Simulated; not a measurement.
# Ge2CePt2, r2SCAN: a self-consistent calculation at fixed positions

Program: an electronic-structure code (development build), plane waves with its own PAW datasets. The cell is a known structure type with other elements put in, then strained and with its atoms displaced. It was generated, and needn't be a real material.

## Input

Lengths are in Å, energies in eV and positions fractional. Keys for the starting density, mixing and convergence are left out.

```yaml
crystal:
  lattice:
    - [-0.000102, 4.168371, 0.000751]
    - [4.17276, -0.000102, -0.001073]
    - [2.087698, 2.083175, -5.325905]
  atoms:
    - { symbol: Ge, position: [0.388261, 0.496484, 0.222697] }
    - { symbol: Ge, position: [0.631318, 0.6133, 0.761491] }
    - { symbol: Ce, position: [0.02841, 0.987393, 0.997896] }
    - { symbol: Pt, position: [0.804863, 0.313462, 0.433345] }
    - { symbol: Pt, position: [0.243144, 0.773926, 0.484357] }
kpoints:
  mp_grid: { grid: [5, 5, 4], shift: [0.0, 0.0, 0.5] }
magnetization:
  spin_polarized: false
scf:
  occupations: { method: fermi_dirac }
  lower_state_search: standard
hamiltonian:
  pseudopotentials: { kind: paw }
  xc: r2scan
basis:
  ecutwfc: 500
```

## Result

- Free energy: -40272.0486 eV per cell, -8054.4097 eV per atom (its zero depends on the PAW datasets)
- Energy extrapolated to zero smearing: -40271.9486 eV per cell
- Valence electrons: 76
- k-points at the start of the run: 50
- Spin: not polarised

Electrons near each atom are the smooth valence density's integral over a sphere (radii in Å: Ge 1.40, Ce 1.40, Pt 1.40). The spheres may overlap, only waves up to 11 Å⁻¹ are summed, and the values aren't ionic charges.

| Atom | Electrons |
|---|---|
| Ge 1 | 13.87 |
| Ge 2 | 13.24 |
| Ce 3 | 9.33 |
| Pt 4 | 17.21 |
| Pt 5 | 17.28 |

Long-wave Fourier components of the smooth valence density, as its integral over the cell times exp(-iG·r), in electrons:

| h k l | d, Å | Re | Im |
|---|---|---|---|
| 0 0 1 | 5.326 | -17.5 | -7.43 |
| 0 1 1 | 3.886 | -4.35 | 3.63 |
| 0 1 0 | 3.885 | -16.0 | 8.42 |
| 1 0 0 | 3.882 | -4.41 | -0.94 |
| 1 0 1 | 3.881 | -11.5 | -1.01 |
| 1 -1 0 | 2.949 | -0.14 | 1.20 |
| 1 1 1 | 2.949 | 0.45 | -3.23 |
| 0 1 2 | 2.705 | 21.9 | -2.28 |
| 0 1 -1 | 2.703 | 12.4 | -4.23 |
| 1 0 -1 | 2.703 | 8.12 | 0.88 |
| 1 0 2 | 2.702 | 11.0 | -1.14 |
| 0 0 2 | 2.663 | 1.91 | 7.43 |
| 1 -1 -1 | 2.581 | 16.5 | -4.48 |
| 1 1 2 | 2.580 | 18.5 | 2.54 |

This state isn't known to be the ground state.
